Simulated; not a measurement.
# S4Sn4, PBE: a self-consistent calculation at fixed positions

Program: an electronic-structure code (development build), plane waves with its own PAW datasets. The cell is strained, with displaced atoms. It was generated, and needn't be a real material.

## Input

Lengths are in Å, energies in eV and positions fractional. Keys for the starting density, mixing and convergence are left out.

```yaml
crystal:
  lattice:
    - [4.219314, -0.032344, -0.001952]
    - [-0.087582, 11.43188, 0.011532]
    - [-0.001897, 0.004138, 4.125951]
  atoms:
    - { symbol: S, position: [0.441459, 0.86079, 0.281426] }
    - { symbol: S, position: [0.511384, 0.152499, 0.69982] }
    - { symbol: S, position: [0.97037, 0.652047, 0.744992] }
    - { symbol: S, position: [0.983992, 0.338248, 0.262608] }
    - { symbol: Sn, position: [0.099248, 0.132751, 0.218656] }
    - { symbol: Sn, position: [0.929624, 0.888802, 0.734539] }
    - { symbol: Sn, position: [0.546709, 0.391876, 0.767661] }
    - { symbol: Sn, position: [0.468113, 0.623462, 0.202623] }
kpoints:
  mp_grid: { grid: [4, 2, 4], shift: [0.0, 0.5, 0.5] }
magnetization:
  spin_polarized: false
scf:
  occupations: { method: fermi_dirac }
  lower_state_search: "off"
hamiltonian:
  pseudopotentials: { kind: paw }
  xc: pbe
basis:
  ecutwfc: 420
```

## Result

- Free energy: -27708.1494 eV per cell, -3463.5187 eV per atom (its zero depends on the PAW datasets)
- Energy extrapolated to zero smearing: -27708.1477 eV per cell
- Valence electrons: 80
- k-points at the start of the run: 16
- Spin: not polarised

Electrons near each atom are the smooth valence density's integral over a sphere (radii in Å: S 1.32, Sn 1.40). The spheres may overlap, only waves up to 11 Å⁻¹ are summed, and the values aren't ionic charges.

| Atom | Electrons |
|---|---|
| S 1 | 5.21 |
| S 2 | 5.25 |
| S 3 | 5.22 |
| S 4 | 5.31 |
| Sn 5 | 12.16 |
| Sn 6 | 11.99 |
| Sn 7 | 11.99 |
| Sn 8 | 12.00 |

Long-wave Fourier components of the smooth valence density, as its integral over the cell times exp(-iG·r), in electrons:

| h k l | d, Å | Re | Im |
|---|---|---|---|
| 0 1 0 | 11.431 | -0.05 | -0.81 |
| 0 2 0 | 5.715 | -2.60 | -0.45 |
| 1 0 0 | 4.219 | -2.02 | -0.70 |
| 0 0 1 | 4.126 | 2.67 | 0.37 |
| 1 -1 0 | 3.978 | 20.7 | -1.91 |
| 1 1 0 | 3.938 | 15.1 | -3.58 |
| 0 1 1 | 3.883 | -4.40 | -0.55 |
| 0 1 -1 | 3.878 | -1.97 | 0.23 |
| 0 3 0 | 3.810 | -1.18 | 2.46 |
| 1 -2 0 | 3.420 | 9.50 | 0.42 |
| 1 2 0 | 3.370 | -13.6 | 2.46 |
| 0 2 1 | 3.349 | -22.1 | -0.12 |
| 0 2 -1 | 3.342 | 23.3 | -7.88 |
| 1 0 -1 | 2.951 | 11.5 | -1.88 |

This state isn't known to be the ground state.
